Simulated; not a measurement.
# Bi4O10Ge2, a composed functional: a self-consistent calculation at fixed positions

Program: an electronic-structure code (development build), plane waves with its own PAW datasets. The cell is a slab in vacuum. It was generated, and needn't be a real material.

## Input

Lengths are in Å, energies in eV and positions fractional. Keys for the starting density, mixing and convergence are left out.

```yaml
crystal:
  lattice:
    - [8.088309, 0.0, 0.0]
    - [0.012456, 5.253325, 0.0]
    - [0.0, 0.0, 14.434399]
  atoms:
    - { symbol: Bi, position: [0.283677, 0.752515, 0.086469] }
    - { symbol: Bi, position: [0.556994, 0.240123, 0.176022] }
    - { symbol: Bi, position: [0.491565, 0.725216, 0.318023] }
    - { symbol: Bi, position: [0.184802, 0.255577, 0.290986] }
    - { symbol: O, position: [0.888975, 0.447533, 0.154115] }
    - { symbol: O, position: [0.971881, 0.965447, 0.080546] }
    - { symbol: O, position: [0.182448, 0.340294, 0.045153] }
    - { symbol: O, position: [0.66652, 0.84728, 0.195578] }
    - { symbol: O, position: [0.618866, 0.336655, 0.310909] }
    - { symbol: O, position: [0.053587, 0.81305, 0.271866] }
    - { symbol: Ge, position: [0.881391, 0.770374, 0.186895] }
    - { symbol: Ge, position: [0.980574, 0.254951, 0.058938] }
    - { symbol: O, position: [0.389179, 0.559061, 0.219411] }
    - { symbol: O, position: [0.45376, 0.99844, 0.036343] }
    - { symbol: O, position: [0.505308, 0.488561, 0.0257] }
    - { symbol: O, position: [0.373644, 0.036881, 0.210174] }
kpoints:
  mp_grid: { grid: [3, 4, 1], shift: [0.0, 0.0, 0.0] }
magnetization:
  spin_polarized: false
scf:
  occupations: { method: fermi_dirac }
  lower_state_search: "off"
hamiltonian:
  pseudopotentials: { kind: paw }
  xc: { exchange: b88, correlation: lda }
basis:
  ecutwfc: 420
```

## Result

- Free energy: -64588.5363 eV per cell, -4036.7835 eV per atom (its zero depends on the PAW datasets)
- Energy extrapolated to zero smearing: -64588.3758 eV per cell
- Valence electrons: 148
- k-points at the start of the run: 7
- Spin: not polarised

Electrons near each atom are the smooth valence density's integral over a sphere (radii in Å: Bi 1.40, O 0.95, Ge 1.40). The spheres may overlap, only waves up to 11 Å⁻¹ are summed, and the values aren't ionic charges.

| Atom | Electrons |
|---|---|
| Bi 1 | 12.77 |
| Bi 2 | 13.17 |
| Bi 3 | 13.03 |
| Bi 4 | 12.62 |
| O 5 | 5.78 |
| O 6 | 5.94 |
| O 7 | 5.69 |
| O 8 | 5.74 |
| O 9 | 5.63 |
| O 10 | 5.57 |
| Ge 11 | 14.05 |
| Ge 12 | 14.99 |
| O 13 | 5.89 |
| O 14 | 5.52 |
| O 15 | 5.33 |
| O 16 | 5.85 |

Long-wave Fourier components of the smooth valence density, as its integral over the cell times exp(-iG·r), in electrons:

| h k l | d, Å | Re | Im |
|---|---|---|---|
| 0 0 1 | 14.434 | 54.8 | -105 |
| 1 0 0 | 8.088 | -10.2 | -13.7 |
| 0 0 2 | 7.217 | -29.1 | -43.9 |
| 1 0 1 | 7.056 | 2.61 | 4.80 |
| 1 0 -1 | 7.056 | 13.5 | -15.9 |
| 1 0 2 | 5.385 | 16.1 | -18.7 |
| 1 0 -2 | 5.385 | 8.07 | 5.06 |
| 0 1 0 | 5.253 | -0.37 | -0.49 |
| 0 1 1 | 4.937 | 7.16 | -5.97 |
| 0 1 -1 | 4.937 | -2.18 | -5.26 |
| 0 0 3 | 4.811 | 4.92 | -2.24 |
| 1 1 0 | 4.410 | 1.21 | -6.77 |
| 1 -1 0 | 4.401 | 7.50 | 5.79 |
| 0 1 2 | 4.247 | -0.23 | -16.4 |

This state isn't known to be the ground state.
